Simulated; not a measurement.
# La2Pd2Si2, PBE: a self-consistent calculation at fixed positions

Program: an electronic-structure code (development build), plane waves with its own PAW datasets. The cell is a known structure type with other elements put in, at an estimated volume. It was generated, and needn't be a real material.

## Input

Lengths are in Å, energies in eV and positions fractional. Keys for the starting density, mixing and convergence are left out.

```yaml
crystal:
  lattice:
    - [4.291739, 0.0, 0.0]
    - [-2.14587, 3.716757, 0.0]
    - [0.0, 0.0, 8.205121]
  atoms:
    - { symbol: La, position: [0.0, 0.0, 0.0] }
    - { symbol: La, position: [0.0, 0.0, 0.5] }
    - { symbol: Pd, position: [0.3333, 0.6667, 0.25] }
    - { symbol: Pd, position: [0.6666, 0.3333, 0.75] }
    - { symbol: Si, position: [0.3333, 0.6667, 0.75] }
    - { symbol: Si, position: [0.6666, 0.3333, 0.25] }
kpoints:
  mp_grid: { grid: [5, 5, 3], shift: [0.0, 0.0, 0.5] }
magnetization:
  spin_polarized: false
scf:
  occupations: { method: fermi_dirac }
  lower_state_search: "off"
hamiltonian:
  pseudopotentials: { kind: paw }
  xc: pbe
basis:
  ecutwfc: 420
```

## Result

- Free energy: -27722.9646 eV per cell, -4620.4941 eV per atom (its zero depends on the PAW datasets)
- Energy extrapolated to zero smearing: -27722.8710 eV per cell
- Valence electrons: 66
- k-points at the start of the run: 18
- Spin: not polarised

Electrons near each atom are the smooth valence density's integral over a sphere (radii in Å: La 1.40, Pd 1.40, Si 1.40). The spheres may overlap, only waves up to 11 Å⁻¹ are summed, and the values aren't ionic charges.

| Atom | Electrons |
|---|---|
| La 1 | 8.20 |
| La 2 | 8.20 |
| Pd 3 | 17.46 |
| Pd 4 | 17.46 |
| Si 5 | 3.48 |
| Si 6 | 3.48 |

Long-wave Fourier components of the smooth valence density, as the integral over the cell of the density times exp(-iG·r), in electrons:

| h k l | d, Å | Re | Im |
|---|---|---|---|
| 0 0 2 | 4.103 | -20.2 | 0.00 |
| 0 1 0 | 3.717 | -4.32 | 0.00 |
| 1 -1 0 | 3.717 | -4.32 | 0.00 |
| 1 0 0 | 3.717 | -4.32 | 0.00 |
| 0 1 1 | 3.386 | 19.4 | 0.00 |
| 0 1 -1 | 3.386 | -19.4 | 0.00 |
| 1 0 1 | 3.386 | -19.4 | -0.01 |
| 1 0 -1 | 3.386 | 19.4 | 0.01 |
| 1 -1 1 | 3.386 | 19.4 | 0.01 |
| 1 -1 -1 | 3.386 | -19.4 | -0.01 |
| 0 1 2 | 2.755 | 18.4 | 0.00 |
| 0 1 -2 | 2.755 | 18.4 | 0.00 |
| 1 0 2 | 2.755 | 18.4 | 0.00 |
| 1 0 -2 | 2.755 | 18.4 | 0.00 |

This state isn't known to be the ground state.
